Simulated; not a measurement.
# SnSb, a composed functional: a self-consistent calculation at fixed positions

Program: an electronic-structure code (development build), plane waves with its own PAW datasets. The cell is a known structure type with other elements put in, at an estimated volume, with no exact symmetry. It was generated, and needn't be a real material.

## Input

Lengths are in Å, energies in eV and positions fractional. Keys for the starting density, mixing and convergence are left out.

```yaml
crystal:
  lattice:
    - [-0.10058281, 3.00121482, 3.0384464]
    - [2.9645716, -0.02752112, 2.96538472]
    - [2.96890989, 2.93249143, -0.03186041]
  atoms:
    - { symbol: Sn, position: [0.004563, 0.006933, 0.001199] }
    - { symbol: Sb, position: [0.507821, 0.513271, 0.492143] }
kpoints:
  mp_grid: { grid: [5, 5, 5], shift: [0.0, 0.5, 0.5] }
magnetization:
  spin_polarized: false
scf:
  occupations: { method: fermi_dirac }
  lower_state_search: "off"
hamiltonian:
  pseudopotentials: { kind: paw }
  xc: { exchange: pbe, correlation: pbe }
basis:
  ecutwfc: 420
```

## Result

- Free energy: -12508.5733 eV per cell, -6254.2867 eV per atom (its zero depends on the PAW datasets)
- Energy extrapolated to zero smearing: -12508.5503 eV per cell
- Valence electrons: 29
- k-points at the start of the run: 63
- Spin: not polarised

Electrons near each atom are the smooth valence density's integral over a sphere (radii in Å: Sn 1.40, Sb 1.40). The spheres may overlap, only waves up to 11 Å⁻¹ are summed, and the values aren't ionic charges.

| Atom | Electrons |
|---|---|
| Sn 1 | 12.22 |
| Sb 2 | 13.14 |

Long-wave Fourier components of the smooth valence density, as its integral over the cell times exp(-iG·r), in electrons:

| h k l | d, Å | Re | Im |
|---|---|---|---|
| 1 0 0 | 3.563 | -0.81 | 0.23 |
| 0 0 1 | 3.455 | -0.79 | -0.56 |
| 0 1 0 | 3.450 | -0.78 | 0.43 |
| 1 1 1 | 3.408 | -0.78 | 0.10 |
| 1 1 0 | 3.016 | 17.0 | -1.76 |
| 0 1 1 | 3.014 | 17.1 | -0.72 |
| 1 0 1 | 2.979 | 16.9 | -0.29 |
| 1 0 -1 | 2.170 | 12.2 | -0.75 |
| 1 -1 0 | 2.154 | 12.1 | 0.30 |
| 2 1 1 | 2.133 | 11.9 | -1.44 |
| 0 1 -1 | 2.106 | 11.7 | -1.02 |
| 1 2 1 | 2.096 | 11.6 | -1.70 |
| 1 1 2 | 2.086 | 11.6 | -0.69 |
| 1 -1 -1 | 1.852 | -0.62 | 0.18 |

This state isn't known to be the ground state.
